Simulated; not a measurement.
# Cr8Mg4C8, PBE: a self-consistent calculation at fixed positions

Program: an electronic-structure code (development build), plane waves with its own PAW datasets. The cell is disordered. It was generated, and needn't be a real material.

## Input

Lengths are in Å, energies in eV and positions fractional. Keys for the starting density, mixing and convergence are left out.

```yaml
crystal:
  lattice:
    - [5.6637, 0.535846, -0.00546]
    - [1.360691, 5.240091, -0.074582]
    - [0.993268, 0.748418, 7.11021]
  atoms:
    - { symbol: Cr, position: [0.056546, 0.975296, 0.633747] }
    - { symbol: Cr, position: [0.755449, 0.411644, 0.545955] }
    - { symbol: Cr, position: [0.230018, 0.933484, 0.939606] }
    - { symbol: Cr, position: [0.112904, 0.819322, 0.269998] }
    - { symbol: Cr, position: [0.3403, 0.301869, 0.638554] }
    - { symbol: Cr, position: [0.869574, 0.358446, 0.19335] }
    - { symbol: Cr, position: [0.707606, 0.919992, 0.857687] }
    - { symbol: Cr, position: [0.704212, 0.016579, 0.449266] }
    - { symbol: Mg, position: [0.252582, 0.170869, 0.350815] }
    - { symbol: Mg, position: [0.948333, 0.371095, 0.84902] }
    - { symbol: Mg, position: [0.491515, 0.486526, 0.870904] }
    - { symbol: Mg, position: [0.557378, 0.802628, 0.182144] }
    - { symbol: C, position: [0.36905, 0.198742, 0.02851] }
    - { symbol: C, position: [0.113398, 0.660516, 0.834054] }
    - { symbol: C, position: [0.479511, 0.896328, 0.667694] }
    - { symbol: C, position: [0.230053, 0.50214, 0.106324] }
    - { symbol: C, position: [0.572451, 0.221021, 0.195153] }
    - { symbol: C, position: [0.389328, 0.66507, 0.591681] }
    - { symbol: C, position: [0.962989, 0.738964, 0.049183] }
    - { symbol: C, position: [0.967238, 0.627672, 0.613208] }
kpoints:
  mp_grid: { grid: [4, 4, 3], shift: [0.0, 0.0, 0.0] }
magnetization:
  spin_polarized: false
scf:
  occupations: { method: gaussian, width: 0.1024 }
  lower_state_search: "off"
hamiltonian:
  pseudopotentials: { kind: paw }
  xc: pbe
basis:
  ecutwfc: 420
```

## Result

- Free energy: -36701.3221 eV per cell, -1835.0661 eV per atom (its zero depends on the PAW datasets)
- Energy extrapolated to zero smearing: -36701.2675 eV per cell
- Valence electrons: 184
- k-points at the start of the run: 26
- Spin: not polarised

Electrons near each atom are the smooth valence density's integral over a sphere (radii in Å: Cr 1.40, Mg 1.40, C 1.06). The spheres may overlap, only waves up to 11 Å⁻¹ are summed, and the values aren't ionic charges.

| Atom | Electrons |
|---|---|
| Cr 1 | 14.20 |
| Cr 2 | 13.83 |
| Cr 3 | 14.16 |
| Cr 4 | 13.74 |
| Cr 5 | 13.97 |
| Cr 6 | 13.60 |
| Cr 7 | 13.84 |
| Cr 8 | 13.91 |
| Mg 9 | 9.89 |
| Mg 10 | 9.98 |
| Mg 11 | 10.10 |
| Mg 12 | 9.63 |
| C 13 | 3.88 |
| C 14 | 4.02 |
| C 15 | 3.92 |
| C 16 | 3.94 |
| C 17 | 3.69 |
| C 18 | 3.84 |
| C 19 | 4.01 |
| C 20 | 3.68 |

Long-wave Fourier components of the smooth valence density, as its integral over the cell times exp(-iG·r), in electrons:

| h k l | d, Å | Re | Im |
|---|---|---|---|
| 0 0 1 | 7.120 | -3.25 | 10.6 |
| 1 0 0 | 5.314 | 7.21 | -0.96 |
| 0 1 0 | 5.074 | 16.2 | -4.50 |
| 1 0 1 | 4.507 | 1.62 | -12.1 |
| 1 1 0 | 4.481 | 5.26 | -5.02 |
| 0 1 1 | 4.291 | -2.76 | 11.5 |
| 1 1 1 | 4.104 | -9.93 | -6.51 |
| 1 0 -1 | 4.047 | -3.77 | -4.02 |
| 0 1 -1 | 3.990 | -6.28 | 18.4 |
| 0 0 2 | 3.560 | -6.75 | -2.43 |
| 1 1 -1 | 3.542 | 3.21 | -9.74 |
| 1 -1 0 | 3.183 | -2.87 | -11.1 |
| 1 0 2 | 3.123 | -10.5 | 4.34 |
| 1 1 2 | 3.038 | -4.23 | -1.41 |

This state isn't known to be the ground state.
